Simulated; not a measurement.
# Cd3Nb, r2SCAN: a self-consistent calculation at fixed positions

Program: an electronic-structure code (development build), plane waves with its own PAW datasets. The cell is a crystal's, with a point defect. It was generated, and needn't be a real material.

## Input

Lengths are in Å, energies in eV and positions fractional. Keys for the starting density, mixing and convergence are left out.

```yaml
crystal:
  lattice:
    - [4.295636, 0.057417, -0.035988]
    - [0.057417, 4.249514, 0.017461]
    - [-0.035988, 0.017461, 4.341872]
  atoms:
    - { symbol: Cd, position: [0.968099, 0.517979, 0.523327] }
    - { symbol: Nb, position: [0.534916, 0.951438, 0.569755] }
    - { symbol: Cd, position: [0.495883, 0.454182, 0.094084] }
    - { symbol: Cd, position: [0.938738, 0.027765, 0.961553] }
kpoints:
  mp_grid: { grid: [4, 4, 4], shift: [0.5, 0.0, 0.0] }
magnetization:
  spin_polarized: false
scf:
  occupations: { method: fermi_dirac }
  lower_state_search: "off"
hamiltonian:
  pseudopotentials: { kind: paw }
  xc: r2scan
basis:
  ecutwfc: 500
```

## Result

- Free energy: -29366.0857 eV per cell, -7341.5214 eV per atom (its zero depends on the PAW datasets)
- Energy extrapolated to zero smearing: -29366.0561 eV per cell
- Valence electrons: 73
- k-points at the start of the run: 32
- Spin: not polarised

Electrons near each atom are the smooth valence density's integral over a sphere (radii in Å: Cd 1.40, Nb 1.40). The spheres may overlap, only waves up to 11 Å⁻¹ are summed, and the values aren't ionic charges.

| Atom | Electrons |
|---|---|
| Cd 1 | 18.99 |
| Nb 2 | 11.28 |
| Cd 3 | 18.93 |
| Cd 4 | 19.05 |

Long-wave Fourier components of the smooth valence density, as the integral over the cell of the density times exp(-iG·r), in electrons:

| h k l | d, Å | Re | Im |
|---|---|---|---|
| 0 0 1 | 4.341 | 4.78 | 1.16 |
| 1 0 0 | 4.294 | 5.67 | 10.9 |
| 0 1 0 | 4.248 | -6.89 | -2.79 |
| 1 0 -1 | 3.079 | -3.77 | -9.16 |
| 1 1 0 | 3.062 | 5.91 | 5.33 |
| 0 1 1 | 3.049 | 7.01 | 2.39 |
| 1 0 1 | 3.027 | -8.75 | 10.3 |
| 0 1 -1 | 3.024 | 12.3 | -20.0 |
| 1 -1 0 | 2.980 | 5.87 | 2.85 |
| 1 1 -1 | 2.509 | 35.0 | 14.2 |
| 1 1 1 | 2.495 | 38.2 | -0.63 |
| 1 -1 -1 | 2.477 | 37.5 | 12.0 |
| 1 -1 1 | 2.437 | 29.5 | -2.68 |
| 0 0 2 | 2.171 | 25.2 | -10.9 |

This state isn't known to be the ground state.
